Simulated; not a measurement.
# S2CrK, CAM-B3LYP: a self-consistent calculation at fixed positions

Program: an electronic-structure code (development build), plane waves with its own PAW datasets. The cell is a known structure type with other elements put in, then strained and with its atoms displaced. It was generated, and needn't be a real material.

## Input

Lengths are in Å, energies in eV and positions fractional. Keys for the starting density, mixing and convergence are left out.

```yaml
crystal:
  lattice:
    - [-0.059969, 3.703481, -0.013087]
    - [3.457559, -1.90368, 0.039964]
    - [-1.245908, 1.89448, -7.203668]
  atoms:
    - { symbol: S, position: [0.791674, 0.735357, 0.169768], spin: 0.0 }
    - { symbol: S, position: [0.227764, 0.272933, 0.816612], spin: 0.0 }
    - { symbol: Cr, position: [0.507712, 0.009776, 0.995067], spin: 3.0 }
    - { symbol: K, position: [0.982181, 0.456222, 0.516074], spin: 0.0 }
kpoints:
  mp_grid: { grid: [3, 3, 2], shift: [0, 0, 0] }
magnetization:
  spin_polarized: true
scf:
  occupations: { method: gaussian, width: 0.1865 }
hamiltonian:
  pseudopotentials: { kind: paw }
  xc: cam_b3lyp
basis:
  ecutwfc: 420
```

## Result

The hybrid ran on the mesh above. Its free energy and density were then corrected to a 6×5×3 mesh, by adding the change that a BLYP run showed between the two meshes.

- Free energy: -6746.1635 eV per cell, -1686.5409 eV per atom (its zero depends on the PAW datasets)
- Valence electrons: 35
- k-points at the start of the run: 10
- Spin: collinear
- Total spin moment of the cell: about 3.0 μB

Electrons near each atom are the smooth valence density's integral over a sphere (radii in Å: S 1.32, Cr 1.40, K 1.40). The spheres may overlap, only waves up to 11 Å⁻¹ are summed, and the values aren't ionic charges. The spin moments are the program's own, from other spheres that don't overlap.

| Atom | Electrons | Spin moment, μB |
|---|---|---|
| S 1 | 5.36 | -0.14 |
| S 2 | 5.39 | -0.12 |
| Cr 3 | 12.92 | 2.99 |
| K 4 | 7.85 | 0.00 |

Long-wave Fourier components of the smooth valence density, as its integral over the cell times exp(-iG·r), in electrons:

| h k l | d, Å | Re | Im |
|---|---|---|---|
| 0 0 1 | 7.185 | 9.70 | 1.39 |
| 0 0 2 | 3.592 | 11.6 | -0.89 |
| 0 1 0 | 3.373 | 3.83 | -2.12 |
| 0 1 -1 | 3.284 | 8.92 | 1.51 |
| 1 -1 1 | 3.270 | -3.62 | -1.83 |
| 1 0 0 | 3.182 | -3.11 | 0.97 |
| 1 -1 0 | 3.142 | -9.19 | 0.53 |
| 1 0 1 | 3.078 | -9.14 | 0.01 |
| 0 1 1 | 2.865 | 17.9 | 0.64 |
| 1 -1 2 | 2.834 | -17.4 | 0.83 |
| 1 0 -1 | 2.765 | -16.9 | 0.09 |
| 0 1 -2 | 2.708 | 1.40 | -2.80 |
| 1 -1 -1 | 2.601 | -1.27 | -0.36 |
| 1 0 2 | 2.573 | -1.50 | -0.42 |

This state isn't known to be the ground state. A hybrid can settle in a wrong state on a partly filled d or f shell, so these values are doubtful.
